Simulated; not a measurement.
# F6TlCs3, a composed functional: a self-consistent calculation at fixed positions

Program: an electronic-structure code (development build), plane waves with its own PAW datasets. The cell is a slab in vacuum. It was generated, and needn't be a real material.

## Input

Lengths are in Å, energies in eV and positions fractional. Keys for the starting density, mixing and convergence are left out.

```yaml
crystal:
  lattice:
    - [6.927627, 0.0, 0.0]
    - [-0.137992, 9.583531, 0.0]
    - [0.0, 0.0, 15.458522]
  atoms:
    - { symbol: F, position: [0.241917, 0.788207, 0.100699] }
    - { symbol: F, position: [0.269879, 0.054918, 0.115359] }
    - { symbol: F, position: [0.461844, 0.587554, 0.195468] }
    - { symbol: F, position: [0.465001, 0.289414, 0.200649] }
    - { symbol: Tl, position: [0.119333, 0.939138, 0.011743] }
    - { symbol: F, position: [0.8712, 0.919437, 0.129176] }
    - { symbol: F, position: [0.822472, 0.472687, 0.157019] }
    - { symbol: Cs, position: [0.069856, 0.413247, 0.022197] }
    - { symbol: Cs, position: [0.575207, 0.671059, 0.031743] }
    - { symbol: Cs, position: [0.602684, 0.215029, 0.035307] }
kpoints:
  mp_grid: { grid: [3, 2, 1], shift: [0.5, 0.0, 0.0] }
magnetization:
  spin_polarized: false
scf:
  occupations: { method: fermi_dirac }
  lower_state_search: "off"
hamiltonian:
  pseudopotentials: { kind: paw }
  xc: { exchange: { pbe: 0.41, slater: 0.59 }, correlation: pbe }
basis:
  ecutwfc: 420
```

## Result

- Free energy: -32578.6212 eV per cell, -3257.8621 eV per atom (its zero depends on the PAW datasets)
- Energy extrapolated to zero smearing: -32578.3705 eV per cell
- Valence electrons: 82
- k-points at the start of the run: 4
- Spin: not polarised

Electrons near each atom are the smooth valence density's integral over a sphere (radii in Å: F 0.96, Tl 1.40, Cs 1.40). The spheres may overlap, only waves up to 11 Å⁻¹ are summed, and the values aren't ionic charges.

| Atom | Electrons |
|---|---|
| F 1 | 6.59 |
| F 2 | 6.57 |
| F 3 | 6.41 |
| F 4 | 6.42 |
| Tl 5 | 11.24 |
| F 6 | 6.50 |
| F 7 | 6.50 |
| Cs 8 | 6.66 |
| Cs 9 | 6.66 |
| Cs 10 | 6.65 |

Long-wave Fourier components of the smooth valence density, as its integral over the cell times exp(-iG·r), in electrons:

| h k l | d, Å | Re | Im |
|---|---|---|---|
| 0 0 1 | 15.459 | 61.1 | -39.3 |
| 0 1 0 | 9.584 | 2.44 | 3.34 |
| 0 1 1 | 8.145 | 7.27 | 8.19 |
| 0 1 -1 | 8.145 | 6.52 | 0.77 |
| 0 0 2 | 7.729 | 20.2 | -44.7 |
| 1 0 0 | 6.927 | -3.22 | -8.86 |
| 1 0 1 | 6.321 | 1.16 | -0.18 |
| 1 0 -1 | 6.321 | 5.43 | -15.9 |
| 0 1 2 | 6.016 | 16.1 | 2.63 |
| 0 1 -2 | 6.016 | 8.54 | 7.08 |
| 1 -1 0 | 5.653 | 6.71 | -18.1 |
| 1 1 0 | 5.576 | 16.3 | -7.60 |
| 1 -1 1 | 5.309 | -7.68 | -18.6 |
| 1 -1 -1 | 5.309 | 12.0 | -7.55 |

This state isn't known to be the ground state.
